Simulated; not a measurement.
# Tl3Lu, PBE0: a self-consistent calculation at fixed positions

Program: an electronic-structure code (development build), plane waves with its own PAW datasets. The cell is strained, with displaced atoms. It was generated, and needn't be a real material.

## Input

Lengths are in Å, energies in eV and positions fractional. Keys for the starting density, mixing and convergence are left out.

```yaml
crystal:
  lattice:
    - [4.696904, -0.0671, -0.020485]
    - [-0.0671, 4.750812, -0.099985]
    - [-0.020485, -0.099985, 4.634318]
  atoms:
    - { symbol: Tl, position: [0.98703, 0.513336, 0.520962] }
    - { symbol: Tl, position: [0.498732, 0.013208, 0.496637] }
    - { symbol: Tl, position: [0.529831, 0.510366, 0.004162] }
    - { symbol: Lu, position: [0.98771, 0.983485, 0.992779] }
kpoints:
  mp_grid: { grid: [2, 2, 3], shift: [0, 0, 0] }
magnetization:
  spin_polarized: false
scf:
  occupations: { method: gaussian, width: 0.017 }
hamiltonian:
  pseudopotentials: { kind: paw }
  xc: pbe0
basis:
  ecutwfc: 420
```

## Result

The hybrid ran on the mesh above. Its free energy and density were then corrected to a 4×4×4 mesh, by adding the change that a PBE run showed between the two meshes.

- Free energy: -49064.4384 eV per cell, -12266.1096 eV per atom (its zero depends on the PAW datasets)
- Valence electrons: 64
- k-points at the start of the run: 8
- Spin: not polarised

Electrons near each atom are the smooth valence density's integral over a sphere (radii in Å: Tl 1.40, Lu 1.40). The spheres may overlap, only waves up to 11 Å⁻¹ are summed, and the values aren't ionic charges.

| Atom | Electrons |
|---|---|
| Tl 1 | 11.36 |
| Tl 2 | 11.34 |
| Tl 3 | 11.35 |
| Lu 4 | 22.74 |

Long-wave Fourier components of the smooth valence density, as its integral over the cell times exp(-iG·r), in electrons:

| h k l | d, Å | Re | Im |
|---|---|---|---|
| 0 1 0 | 4.746 | 11.0 | 2.83 |
| 1 0 0 | 4.695 | 11.1 | 4.15 |
| 0 0 1 | 4.631 | 11.1 | 1.76 |
| 0 1 -1 | 3.388 | 10.4 | 2.56 |
| 1 -1 0 | 3.387 | 10.5 | -3.43 |
| 1 0 -1 | 3.313 | 10.6 | 0.09 |
| 1 1 0 | 3.291 | 9.78 | 1.96 |
| 1 0 1 | 3.281 | 10.3 | 4.43 |
| 0 1 1 | 3.246 | 9.95 | 2.22 |
| 1 -1 1 | 2.765 | 35.0 | 0.29 |
| 1 1 -1 | 2.730 | 34.3 | 1.00 |
| 1 -1 -1 | 2.704 | 34.0 | 0.48 |
| 1 1 1 | 2.638 | 32.7 | 0.80 |
| 0 2 0 | 2.373 | 29.4 | 0.64 |

This state isn't known to be the ground state.
